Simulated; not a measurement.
# Ho3LaBi2, PBE +U: a self-consistent calculation at fixed positions

Program: an electronic-structure code (development build), plane waves with its own PAW datasets. The cell is a known structure type with other elements put in, then strained and with its atoms displaced. It was generated, and needn't be a real material.

## Input

Lengths are in Å, energies in eV and positions fractional. Keys for the starting density, mixing and convergence are left out.

```yaml
crystal:
  lattice:
    - [5.085605, 0.022091, -0.042036]
    - [-2.523671, 4.485525, 0.123965]
    - [-0.067449, 0.19074, 8.232314]
  atoms:
    - { symbol: Ho, position: [0.32263, 0.656026, 0.640398], spin: 4.0 }
    - { symbol: Ho, position: [0.692595, 0.347069, 0.362395], spin: 4.0 }
    - { symbol: Ho, position: [0.996567, 0.002099, 0.498304], spin: 4.0 }
    - { symbol: La, position: [0.974077, 0.983241, 0.001379] }
    - { symbol: Bi, position: [0.325148, 0.649895, 0.255912] }
    - { symbol: Bi, position: [0.673307, 0.338441, 0.743119] }
kpoints:
  mp_grid: { grid: [4, 4, 3], shift: [0.5, 0.0, 0.0] }
magnetization:
  spin_polarized: true
scf:
  occupations: { method: fermi_dirac }
hamiltonian:
  pseudopotentials: { kind: paw }
  xc: pbe
  hubbard:
    projectors: all-electron-ortho-atomic
    sites: [{ species: Ho, l: f, u_eff: 3.11 }]
basis:
  ecutwfc: 420
```

## Result

- Free energy: -65002.0254 eV per cell, -10833.6709 eV per atom (its zero depends on the PAW datasets)
- Energy extrapolated to zero smearing: -65001.8656 eV per cell
- Valence electrons: 104
- k-points at the start of the run: 24
- Spin: collinear
- Total spin moment of the cell: about 10.9 μB

Electrons near each atom are the smooth valence density's integral over a sphere (radii in Å: Ho 1.40, La 1.40, Bi 1.40). The spheres may overlap, only waves up to 11 Å⁻¹ are summed, and the values aren't ionic charges. The spin moments are the program's own, from other spheres that don't overlap.

| Atom | Electrons | Spin moment, μB |
|---|---|---|
| Ho 1 | 19.08 | 3.47 |
| Ho 2 | 19.09 | 3.46 |
| Ho 3 | 19.11 | 3.24 |
| La 4 | 8.12 | 0.13 |
| Bi 5 | 13.03 | -0.01 |
| Bi 6 | 13.03 | -0.01 |

Long-wave Fourier components of the smooth valence density, as its integral over the cell times exp(-iG·r), in electrons:

| h k l | d, Å | Re | Im |
|---|---|---|---|
| 0 0 1 | 8.225 | -36.3 | -0.08 |
| 0 1 0 | 4.493 | -7.95 | 0.21 |
| 1 0 0 | 4.443 | -0.15 | 2.03 |
| 1 -1 0 | 4.408 | -5.12 | 1.98 |
| 0 0 2 | 4.112 | -4.16 | 0.21 |
| 0 1 1 | 4.022 | -1.19 | 1.48 |
| 1 -1 -1 | 3.947 | 3.93 | -0.32 |
| 1 0 1 | 3.922 | 2.51 | -1.49 |
| 1 0 -1 | 3.896 | -6.08 | 1.39 |
| 0 1 -1 | 3.869 | 5.00 | 0.45 |
| 1 -1 1 | 3.827 | -1.81 | -0.50 |
| 0 1 2 | 3.106 | 51.4 | 0.12 |
| 1 -1 -2 | 3.064 | 6.33 | 0.58 |
| 1 0 2 | 3.030 | 3.31 | 2.76 |

This state isn't known to be the ground state. An open f shell has many self-consistent states, and a run often ends in a higher one.
